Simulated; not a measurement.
# Ca2, a composed functional: a self-consistent calculation at fixed positions

Program: an electronic-structure code (development build), plane waves with its own PAW datasets. The cell is a slab in vacuum. It was generated, and needn't be a real material.

## Input

Lengths are in Å, energies in eV and positions fractional. Keys for the starting density, mixing and convergence are left out.

```yaml
crystal:
  lattice:
    - [3.332719, 0.0, 0.0]
    - [-1.124724, 3.04839, 0.0]
    - [0.0, 0.0, 14.632441]
  atoms:
    - { symbol: Ca, position: [0.7706, 0.76539, 0.092163] }
    - { symbol: Ca, position: [0.244032, 0.307914, 0.265295] }
kpoints:
  mp_grid: { grid: [6, 6, 1], shift: [0.5, 0.0, 0.0] }
magnetization:
  spin_polarized: false
scf:
  occupations: { method: gaussian, width: 0.1013 }
  lower_state_search: "off"
hamiltonian:
  pseudopotentials: { kind: paw }
  xc:
    exchange: { pbe: { weight: 1.0, kappa: 0.709, mu: 0.2078 } }
    correlation: pbe
basis:
  ecutwfc: 420
```

## Result

- Free energy: -3623.9943 eV per cell, -1811.9971 eV per atom (its zero depends on the PAW datasets)
- Energy extrapolated to zero smearing: -3623.9891 eV per cell
- Valence electrons: 20
- k-points at the start of the run: 18
- Spin: not polarised

Electrons near each atom are the smooth valence density's integral over a sphere (radii in Å: Ca 1.40). The spheres may overlap, only waves up to 11 Å⁻¹ are summed, and the values aren't ionic charges.

| Atom | Electrons |
|---|---|
| Ca 1 | 8.56 |
| Ca 2 | 8.56 |

Long-wave Fourier components of the smooth valence density, as its integral over the cell times exp(-iG·r), in electrons:

| h k l | d, Å | Re | Im |
|---|---|---|---|
| 0 0 1 | 14.632 | 7.18 | -14.9 |
| 0 0 2 | 7.316 | -5.20 | -6.49 |
| 0 0 3 | 4.878 | 0.70 | -0.16 |
| 0 0 4 | 3.658 | 1.61 | -7.18 |
| 1 0 0 | 3.127 | 0.94 | -0.04 |
| 1 0 1 | 3.058 | -1.93 | 4.55 |
| 1 0 -1 | 3.058 | 3.09 | 5.75 |
| 0 1 0 | 3.048 | -1.44 | 0.34 |
| 0 1 1 | 2.984 | -1.48 | 6.68 |
| 0 1 -1 | 2.984 | 2.74 | 3.40 |
| 0 0 5 | 2.926 | -7.98 | -6.30 |
| 1 0 2 | 2.875 | 5.94 | 6.76 |
| 1 0 -2 | 2.875 | -5.78 | 7.94 |
| 0 1 2 | 2.814 | 7.73 | 6.07 |

This state isn't known to be the ground state.
